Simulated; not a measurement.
# Nb2O6Li2, a composed functional: a self-consistent calculation at fixed positions

Program: an electronic-structure code (development build), plane waves with its own PAW datasets. The cell is strained, with displaced atoms. It was generated, and needn't be a real material.

## Input

Lengths are in Å, energies in eV and positions fractional. Keys for the starting density, mixing and convergence are left out.

```yaml
crystal:
  lattice:
    - [2.818781, 4.64161, 0.039657]
    - [-2.547748, 4.485129, -0.01126]
    - [-0.044635, -3.027528, 4.472895]
  atoms:
    - { symbol: Nb, position: [0.970932, 0.964192, 0.907487] }
    - { symbol: Nb, position: [0.46196, 0.472794, 0.401632] }
    - { symbol: O, position: [0.850637, 0.594372, 0.706884] }
    - { symbol: O, position: [0.236026, 0.860141, 0.710654] }
    - { symbol: O, position: [0.618176, 0.233429, 0.701984] }
    - { symbol: O, position: [0.748974, 0.09823, 0.202718] }
    - { symbol: O, position: [0.113901, 0.351461, 0.207746] }
    - { symbol: O, position: [0.355611, 0.747664, 0.210978] }
    - { symbol: Li, position: [0.691094, 0.683714, 0.076718] }
    - { symbol: Li, position: [0.193907, 0.184112, 0.566983] }
kpoints:
  mp_grid: { grid: [4, 4, 4], shift: [0.5, 0.5, 0.5] }
magnetization:
  spin_polarized: false
scf:
  occupations: { method: fermi_dirac }
  lower_state_search: "off"
hamiltonian:
  pseudopotentials: { kind: paw }
  xc: { exchange: { rpw86: 0.18, slater: 0.82 }, correlation: lda }
basis:
  ecutwfc: 420
```

## Result

- Free energy: -12731.6921 eV per cell, -1273.1692 eV per atom (its zero depends on the PAW datasets)
- Energy extrapolated to zero smearing: -12731.6921 eV per cell
- Valence electrons: 68
- k-points at the start of the run: 32
- Spin: not polarised

Electrons near each atom are the smooth valence density's integral over a sphere (radii in Å: Nb 1.40, O 0.95, Li 1.40). The spheres may overlap, only waves up to 11 Å⁻¹ are summed, and the values aren't ionic charges.

| Atom | Electrons |
|---|---|
| Nb 1 | 11.93 |
| Nb 2 | 11.92 |
| O 3 | 5.71 |
| O 4 | 5.73 |
| O 5 | 5.72 |
| O 6 | 5.70 |
| O 7 | 5.74 |
| O 8 | 5.77 |
| Li 9 | 3.08 |
| Li 10 | 3.09 |

Long-wave Fourier components of the smooth valence density, as its integral over the cell times exp(-iG·r), in electrons:

| h k l | d, Å | Re | Im |
|---|---|---|---|
| 1 0 0 | 4.501 | 0.49 | -0.24 |
| 0 0 1 | 4.482 | 0.06 | -0.40 |
| 1 1 -1 | 4.309 | -0.45 | -0.04 |
| 0 1 0 | 4.255 | 0.56 | 0.19 |
| 1 0 -1 | 3.839 | 17.1 | -3.71 |
| 1 1 0 | 3.782 | 16.3 | 3.04 |
| 0 1 -1 | 3.766 | 15.8 | -3.19 |
| 1 0 1 | 2.769 | 5.08 | 10.6 |
| 2 1 -1 | 2.712 | 2.97 | -0.24 |
| 1 1 -2 | 2.698 | 5.12 | -9.30 |
| 1 -1 0 | 2.679 | 3.48 | 0.28 |
| 0 1 1 | 2.677 | 5.79 | 9.99 |
| 1 2 -1 | 2.579 | 3.71 | -0.23 |
| 2 1 0 | 2.336 | -16.0 | -4.64 |

This state isn't known to be the ground state.
